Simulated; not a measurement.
# CaVO2, a composed functional: a self-consistent calculation at fixed positions

Program: an electronic-structure code (development build), plane waves with its own PAW datasets. The cell is a known structure type with other elements put in, at an estimated volume. It was generated, and needn't be a real material.

## Input

Lengths are in Å, energies in eV and positions fractional. Keys for the starting density, mixing and convergence are left out.

```yaml
crystal:
  lattice:
    - [3.933961, 0.0, 0.0]
    - [0.0, 3.933961, 0.0]
    - [0.0, 0.0, 3.241455]
  atoms:
    - { symbol: Ca, position: [0.5, 0.5, 0.5], spin: 0.0 }
    - { symbol: V, position: [0.0, 0.0, 0.0], spin: 2.0 }
    - { symbol: O, position: [0.0, 0.5, 0.0], spin: 0.0 }
    - { symbol: O, position: [0.5, 0.0, 0.0], spin: 0.0 }
kpoints:
  mp_grid: { grid: [3, 3, 3], shift: [0, 0, 0] }
magnetization:
  spin_polarized: true
scf:
  occupations: { method: fermi_dirac }
hamiltonian:
  pseudopotentials: { kind: paw }
  xc: { preset: r2scan0, exx: 0.154 }
basis:
  ecutwfc: 500
```

## Result

The hybrid ran on the mesh above. Its free energy and density were then corrected to a 5×5×6 mesh, by adding the change that an r2SCAN run showed between the two meshes.

- Free energy: -5879.6091 eV per cell, -1469.9023 eV per atom (its zero depends on the PAW datasets)
- Valence electrons: 35
- k-points at the start of the run: 6
- Spin: collinear
- Total spin moment of the cell: about 1.8 μB

Electrons near each atom are the smooth valence density's integral over a sphere (radii in Å: Ca 1.40, V 1.40, O 0.95). The spheres may overlap, only waves up to 11 Å⁻¹ are summed, and the values aren't ionic charges. The spin moments are the program's own, from other spheres that don't overlap.

| Atom | Electrons | Spin moment, μB |
|---|---|---|
| Ca 1 | 8.48 | 0.00 |
| V 2 | 12.72 | 1.45 |
| O 3 | 5.78 | 0.02 |
| O 4 | 5.78 | 0.02 |

Long-wave Fourier components of the smooth valence density, as its integral over the cell times exp(-iG·r), in electrons:

| h k l | d, Å | Re | Im |
|---|---|---|---|
| 0 1 0 | 3.934 | 2.97 | 0.00 |
| 1 0 0 | 3.934 | 2.97 | 0.00 |
| 0 0 1 | 3.241 | 12.1 | 0.00 |
| 1 1 0 | 2.782 | 4.50 | 0.00 |
| 1 -1 0 | 2.782 | 4.50 | 0.00 |
| 0 1 1 | 2.502 | 11.8 | 0.00 |
| 0 1 -1 | 2.502 | 11.8 | 0.00 |
| 1 0 1 | 2.502 | 11.8 | 0.00 |
| 1 0 -1 | 2.502 | 11.8 | 0.00 |
| 1 1 1 | 2.111 | -4.36 | 0.00 |
| 1 1 -1 | 2.111 | -4.36 | 0.00 |
| 1 -1 1 | 2.111 | -4.36 | 0.00 |
| 1 -1 -1 | 2.111 | -4.36 | 0.00 |
| 0 2 0 | 1.967 | 15.2 | 0.00 |

This state isn't known to be the ground state. A hybrid can settle in a wrong state on a partly filled d or f shell, so these values are doubtful.
